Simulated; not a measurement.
# Hg2Cl2, r2SCAN with spin-orbit coupling: a self-consistent calculation at fixed positions

Program: an electronic-structure code (development build), plane waves with its own PAW datasets. The cell is strained, with displaced atoms. It was generated, and needn't be a real material.

## Input

Lengths are in Å, energies in eV and positions fractional. Keys for the starting density, mixing and convergence are left out.

```yaml
crystal:
  lattice:
    - [0.011637, 4.515379, -0.037451]
    - [4.364141, 0.011637, -0.096266]
    - [2.305069, 2.309095, -5.462821]
  atoms:
    - { symbol: Hg, position: [0.157772, 0.066801, 0.787181] }
    - { symbol: Hg, position: [0.881662, 0.901146, 0.245967] }
    - { symbol: Cl, position: [0.372541, 0.35785, 0.315684] }
    - { symbol: Cl, position: [0.661804, 0.650692, 0.66052] }
kpoints:
  mp_grid: { grid: [4, 5, 4], shift: [0.0, 0.5, 0.0] }
magnetization:
  noncollinear: true
  spin_orbit: true
scf:
  occupations: { method: fermi_dirac }
hamiltonian:
  pseudopotentials: { kind: paw_fr }
  xc: r2scan
basis:
  ecutwfc: 500
```

## Result

- Free energy: -29774.6431 eV per cell, -7443.6608 eV per atom (its zero depends on the PAW datasets)
- Energy extrapolated to zero smearing: -29774.6431 eV per cell
- Valence electrons: 54
- k-points at the start of the run: 42
- Spin: spinor wavefunctions, with every site's spin moment under 0.01 μB

Electrons near each atom are the smooth valence density's integral over a sphere (radii in Å: Hg 1.40, Cl 1.28). The spheres may overlap, only waves up to 11 Å⁻¹ are summed, and the values aren't ionic charges.

| Atom | Electrons |
|---|---|
| Hg 1 | 18.56 |
| Hg 2 | 18.69 |
| Cl 3 | 6.19 |
| Cl 4 | 6.32 |

Long-wave Fourier components of the smooth valence density, as the integral over the cell of the density times exp(-iG·r), in electrons:

| h k l | d, Å | Re | Im |
|---|---|---|---|
| 0 0 1 | 5.391 | -0.83 | -0.90 |
| 1 0 1 | 4.189 | 21.2 | -5.68 |
| 1 0 0 | 4.140 | 13.8 | -1.84 |
| 0 1 1 | 4.106 | 14.5 | -0.23 |
| 0 1 0 | 3.983 | 20.2 | 2.75 |
| 1 1 1 | 3.144 | 32.9 | -3.73 |
| 1 -1 0 | 3.129 | 31.1 | -6.01 |
| 0 1 2 | 2.835 | -10.3 | 2.63 |
| 1 0 2 | 2.835 | -3.08 | 3.59 |
| 1 0 -1 | 2.790 | -9.49 | -0.86 |
| 1 1 2 | 2.768 | -2.23 | -0.49 |
| 1 -1 -1 | 2.730 | -7.52 | 0.98 |
| 0 1 -1 | 2.716 | -2.46 | -2.37 |
| 0 0 2 | 2.696 | -24.6 | 4.06 |

This state isn't known to be the ground state.
